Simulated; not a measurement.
# VAs, PBE: a self-consistent calculation at fixed positions

Program: an electronic-structure code (development build), plane waves with its own PAW datasets. The cell is a known structure type with other elements put in, at an estimated volume. It was generated, and needn't be a real material.

## Input

Lengths are in Å, energies in eV and positions fractional. Keys for the starting density, mixing and convergence are left out.

```yaml
crystal:
  lattice:
    - [0.0, 2.77815323, 2.77815323]
    - [2.77815323, 0.0, 2.77815323]
    - [2.77815323, 2.77815323, 0.0]
  atoms:
    - { symbol: V, position: [0.0, 0.0, 0.0], spin: 2.0 }
    - { symbol: As, position: [0.25, 0.25, 0.25] }
kpoints:
  mp_grid: { grid: [6, 6, 6], shift: [0.0, 0.0, 0.0] }
magnetization:
  spin_polarized: true
scf:
  occupations: { method: fermi_dirac }
hamiltonian:
  pseudopotentials: { kind: paw }
  xc: pbe
basis:
  ecutwfc: 420
```

## Result

- Free energy: -7768.2357 eV per cell, -3884.1179 eV per atom (its zero depends on the PAW datasets)
- Energy extrapolated to zero smearing: -7768.2033 eV per cell
- Valence electrons: 28
- k-points at the start of the run: 16
- Spin: collinear
- Total spin moment of the cell: about 1.9 μB

Electrons near each atom are the smooth valence density's integral over a sphere (radii in Å: V 1.40, As 1.40). The spheres may overlap, only waves up to 11 Å⁻¹ are summed, and the values aren't ionic charges. The spin moments are the program's own, from other spheres that don't overlap.

| Atom | Electrons | Spin moment, μB |
|---|---|---|
| V 1 | 12.21 | 1.70 |
| As 2 | 14.43 | -0.11 |

Long-wave Fourier components of the smooth valence density, as its integral over the cell times exp(-iG·r), in electrons:

| h k l | d, Å | Re | Im |
|---|---|---|---|
| 0 0 1 | 3.208 | 8.69 | -10.6 |
| 0 1 0 | 3.208 | 8.69 | -10.6 |
| 1 0 0 | 3.208 | 8.69 | -10.6 |
| 1 1 1 | 3.208 | 8.69 | 10.6 |
| 0 1 1 | 2.778 | -1.68 | 0.00 |
| 1 0 1 | 2.778 | -1.68 | 0.00 |
| 1 1 0 | 2.778 | -1.68 | 0.00 |
| 0 1 -1 | 1.964 | 12.7 | 0.00 |
| 1 0 -1 | 1.964 | 12.7 | 0.00 |
| 1 1 2 | 1.964 | 12.7 | 0.00 |
| 1 2 1 | 1.964 | 12.7 | 0.00 |
| 1 -1 0 | 1.964 | 12.7 | 0.00 |
| 2 1 1 | 1.964 | 12.7 | 0.00 |
| 0 1 2 | 1.675 | 4.53 | 5.77 |

This state isn't known to be the ground state.
